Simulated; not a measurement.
# LiFeO2, PBE: a self-consistent calculation at fixed positions

Program: an electronic-structure code (development build), plane waves with its own PAW datasets. The cell is a known structure type with other elements put in, at an estimated volume. It was generated, and needn't be a real material.

## Input

Lengths are in Å, energies in eV and positions fractional. Keys for the starting density, mixing and convergence are left out.

```yaml
crystal:
  lattice:
    - [1.41179077, 2.44529134, 0.0]
    - [-1.41179077, 2.44529134, 0.0]
    - [0.0, -1.63019356, 4.69814757]
  atoms:
    - { symbol: Li, position: [0.0, 0.0, 0.0] }
    - { symbol: Fe, position: [0.5, 0.5, 0.5], spin: 4, spin_axis: [1.0, 0.0, 0.0] }
    - { symbol: O, position: [0.2397, 0.2397, 0.7191] }
    - { symbol: O, position: [0.7603, 0.7603, 0.2809] }
kpoints:
  mp_grid: { grid: [7, 7, 4], shift: [0.0, 0.0, 0.5] }
magnetization:
  noncollinear: true
  spin_orbit: false
  spin_spiral: { q: [0.0, 0.0, 0.0] }
scf:
  occupations: { method: methfessel_paxton, width: 0.0134 }
hamiltonian:
  pseudopotentials: { kind: paw }
  xc: pbe
basis:
  ecutwfc: 420
```

## Result

- Free energy: -5821.3083 eV per cell, -1455.3271 eV per atom (its zero depends on the PAW datasets)
- Energy extrapolated to zero smearing: -5821.3083 eV per cell
- Valence electrons: 31
- k-points at the start of the run: 56
- Spin: spinor wavefunctions

Electrons near each atom are the smooth valence density's integral over a sphere (radii in Å: Li 1.40, Fe 1.40, O 0.95). The spheres may overlap, only waves up to 11 Å⁻¹ are summed, and the values aren't ionic charges. The spin moments are the program's own, under a smooth weight round each atom that overlaps its neighbours', so an atom can show some of a neighbour's spin and they needn't add up to the total. Each is in the spiral's frame at its atom.

| Atom | Electrons | Spin moment (x, y, z), μB |
|---|---|---|
| Li 1 | 3.43 | 0.01, 0.00, 0.00 |
| Fe 2 | 16.98 | 0.91, 0.00, 0.00 |
| O 3 | 5.76 | 0.15, 0.00, 0.00 |
| O 4 | 5.76 | 0.15, 0.00, 0.00 |

Long-wave Fourier components of the smooth valence density, as its integral over the cell times exp(-iG·r), in electrons:

| h k l | d, Å | Re | Im |
|---|---|---|---|
| 0 0 1 | 4.698 | -13.4 | 0.00 |
| 0 1 0 | 2.409 | -7.72 | 0.00 |
| 1 0 0 | 2.409 | -7.72 | 0.00 |
| 1 1 -1 | 2.409 | -7.72 | 0.00 |
| 0 0 2 | 2.349 | 4.53 | 0.00 |
| 1 1 0 | 2.310 | 4.02 | 0.00 |
| 0 1 -1 | 2.310 | 4.02 | 0.00 |
| 1 0 -1 | 2.310 | 4.02 | 0.00 |
| 0 1 1 | 2.009 | 15.8 | 0.00 |
| 1 0 1 | 2.009 | 15.8 | 0.00 |
| 1 1 -2 | 2.009 | 15.8 | 0.00 |
| 1 1 1 | 1.847 | -4.68 | 0.00 |
| 0 1 -2 | 1.847 | -4.68 | 0.00 |
| 1 0 -2 | 1.847 | -4.68 | 0.00 |

This state isn't known to be the ground state.
